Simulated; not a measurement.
# Dy4Cr2Ge4, r2SCAN: a self-consistent calculation at fixed positions

Program: an electronic-structure code (development build), plane waves with its own PAW datasets. The cell is a known structure type with other elements put in, at an estimated volume. It was generated, and needn't be a real material.

## Input

Lengths are in Å, energies in eV and positions fractional. Keys for the starting density, mixing and convergence are left out.

```yaml
crystal:
  lattice:
    - [7.067246, 0.0, 0.0]
    - [0.0, 7.067246, 0.0]
    - [0.0, 0.0, 4.03862]
  atoms:
    - { symbol: Dy, position: [0.17813, 0.67813, 0.5] }
    - { symbol: Dy, position: [0.32187, 0.17813, 0.5] }
    - { symbol: Dy, position: [0.82187, 0.32187, 0.5] }
    - { symbol: Dy, position: [0.67813, 0.82187, 0.5] }
    - { symbol: Cr, position: [0.0, 0.0, 0.0] }
    - { symbol: Cr, position: [0.5, 0.5, 0.0] }
    - { symbol: Ge, position: [0.37847, 0.87847, 0.0] }
    - { symbol: Ge, position: [0.12153, 0.37847, 0.0] }
    - { symbol: Ge, position: [0.62153, 0.12153, 0.0] }
    - { symbol: Ge, position: [0.87847, 0.62153, 0.0] }
kpoints:
  mp_grid: { grid: [3, 3, 5], shift: [0.5, 0.5, 0.0] }
magnetization:
  spin_polarized: false
scf:
  occupations: { method: fermi_dirac, width: 0.0281 }
  lower_state_search: standard
hamiltonian:
  pseudopotentials: { kind: paw }
  xc: r2scan
basis:
  ecutwfc: 500
```

## Result

- Free energy: -66432.8581 eV per cell, -6643.2858 eV per atom (its zero depends on the PAW datasets)
- Energy extrapolated to zero smearing: -66432.7879 eV per cell
- Valence electrons: 164
- k-points at the start of the run: 23 (the crystal's symmetry wasn't imposed)
- Spin: not polarised

Electrons near each atom are the smooth valence density's integral over a sphere (radii in Å: Dy 1.40, Cr 1.40, Ge 1.40). The spheres may overlap, only waves up to 11 Å⁻¹ are summed, and the values aren't ionic charges.

| Atom | Electrons |
|---|---|
| Dy 1 | 17.90 |
| Dy 2 | 17.90 |
| Dy 3 | 17.90 |
| Dy 4 | 17.90 |
| Cr 5 | 12.99 |
| Cr 6 | 12.99 |
| Ge 7 | 13.24 |
| Ge 8 | 13.24 |
| Ge 9 | 13.24 |
| Ge 10 | 13.24 |

Long-wave Fourier components of the smooth valence density, as its integral over the cell times exp(-iG·r), in electrons:

| h k l | d, Å | Re | Im |
|---|---|---|---|
| 1 1 0 | 4.997 | -13.8 | 0.00 |
| 1 -1 0 | 4.997 | -13.8 | 0.00 |
| 0 0 1 | 4.039 | 6.67 | 0.00 |
| 0 2 0 | 3.534 | -12.2 | 0.00 |
| 2 0 0 | 3.534 | -12.2 | 0.00 |
| 1 2 0 | 3.161 | -9.13 | 0.00 |
| 1 -2 0 | 3.161 | 9.13 | 0.00 |
| 2 1 0 | 3.161 | 9.13 | 0.00 |
| 2 -1 0 | 3.161 | -9.13 | 0.00 |
| 1 1 1 | 3.141 | 8.34 | 0.00 |
| 1 1 -1 | 3.141 | 8.35 | 0.00 |
| 1 -1 1 | 3.141 | 8.34 | 0.00 |
| 1 -1 -1 | 3.141 | 8.35 | 0.00 |
| 0 2 1 | 2.659 | 46.9 | 0.00 |

This state isn't known to be the ground state.
